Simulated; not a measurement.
# Eu6Ag4, PBEsol: a self-consistent calculation at fixed positions

Program: an electronic-structure code (development build), plane waves with its own PAW datasets. The cell matches entry 1509796 of the Crystallography Open Database, at 0.966 times its volume per atom.

## Input

Lengths are in Å, energies in eV and positions fractional. Keys for the starting density, mixing and convergence are left out.

```yaml
crystal:
  lattice:
    - [8.36499274, 0.0, 0.0]
    - [0.0, 8.36499274, 0.0]
    - [0.0, 0.0, 4.46376814]
  atoms:
    - { symbol: Eu, position: [0.173, 0.673, 0.5], spin: 7.0 }
    - { symbol: Eu, position: [0.327, 0.173, 0.5], spin: 7.0 }
    - { symbol: Eu, position: [0.827, 0.327, 0.5], spin: 7.0 }
    - { symbol: Eu, position: [0.673, 0.827, 0.5], spin: 7.0 }
    - { symbol: Ag, position: [0.377, 0.877, 0.0] }
    - { symbol: Ag, position: [0.123, 0.377, 0.0] }
    - { symbol: Ag, position: [0.623, 0.123, 0.0] }
    - { symbol: Ag, position: [0.877, 0.623, 0.0] }
    - { symbol: Eu, position: [0.0, 0.0, 0.0], spin: 7.0 }
    - { symbol: Eu, position: [0.5, 0.5, 0.0], spin: 7.0 }
kpoints:
  mp_grid: { grid: [2, 2, 4], shift: [0.5, 0.5, 0.0] }
magnetization:
  spin_polarized: true
scf:
  occupations: { method: fermi_dirac, width: 0.0181 }
  lower_state_search: "off"
hamiltonian:
  pseudopotentials: { kind: paw }
  xc: pbesol
basis:
  ecutwfc: 420
```

## Result

- Free energy: -82077.8574 eV per cell, -8207.7857 eV per atom (its zero depends on the PAW datasets)
- Energy extrapolated to zero smearing: -82077.8554 eV per cell
- Valence electrons: 178
- k-points at the start of the run: 3
- Spin: collinear
- Total spin moment of the cell: about 43.5 μB

Electrons near each atom are the smooth valence density's integral over a sphere (radii in Å: Eu 1.40, Ag 1.40). The spheres may overlap, only waves up to 11 Å⁻¹ are summed, and the values aren't ionic charges. The spin moments are the program's own, from other spheres that don't overlap.

| Atom | Electrons | Spin moment, μB |
|---|---|---|
| Eu 1 | 14.76 | 6.87 |
| Eu 2 | 14.76 | 6.87 |
| Eu 3 | 14.76 | 6.87 |
| Eu 4 | 14.76 | 6.87 |
| Ag 5 | 18.05 | 0.01 |
| Ag 6 | 18.05 | 0.01 |
| Ag 7 | 18.05 | 0.01 |
| Ag 8 | 18.05 | 0.01 |
| Eu 9 | 14.78 | 6.91 |
| Eu 10 | 14.78 | 6.91 |

Long-wave Fourier components of the smooth valence density, as its integral over the cell times exp(-iG·r), in electrons:

| h k l | d, Å | Re | Im |
|---|---|---|---|
| 1 1 0 | 5.915 | -18.6 | 0.00 |
| 1 -1 0 | 5.915 | -18.6 | 0.00 |
| 0 0 1 | 4.464 | 37.2 | 0.00 |
| 0 2 0 | 4.183 | -1.87 | 0.00 |
| 2 0 0 | 4.183 | -1.87 | 0.00 |
| 1 2 0 | 3.741 | 7.06 | 0.00 |
| 1 -2 0 | 3.741 | -7.06 | 0.00 |
| 2 1 0 | 3.741 | -7.06 | 0.00 |
| 2 -1 0 | 3.741 | 7.06 | 0.00 |
| 1 1 1 | 3.563 | 2.83 | 0.00 |
| 1 1 -1 | 3.563 | 2.83 | 0.00 |
| 1 -1 1 | 3.563 | 2.83 | 0.00 |
| 1 -1 -1 | 3.563 | 2.83 | 0.00 |
| 0 2 1 | 3.052 | 43.3 | 0.00 |

This state isn't known to be the ground state.
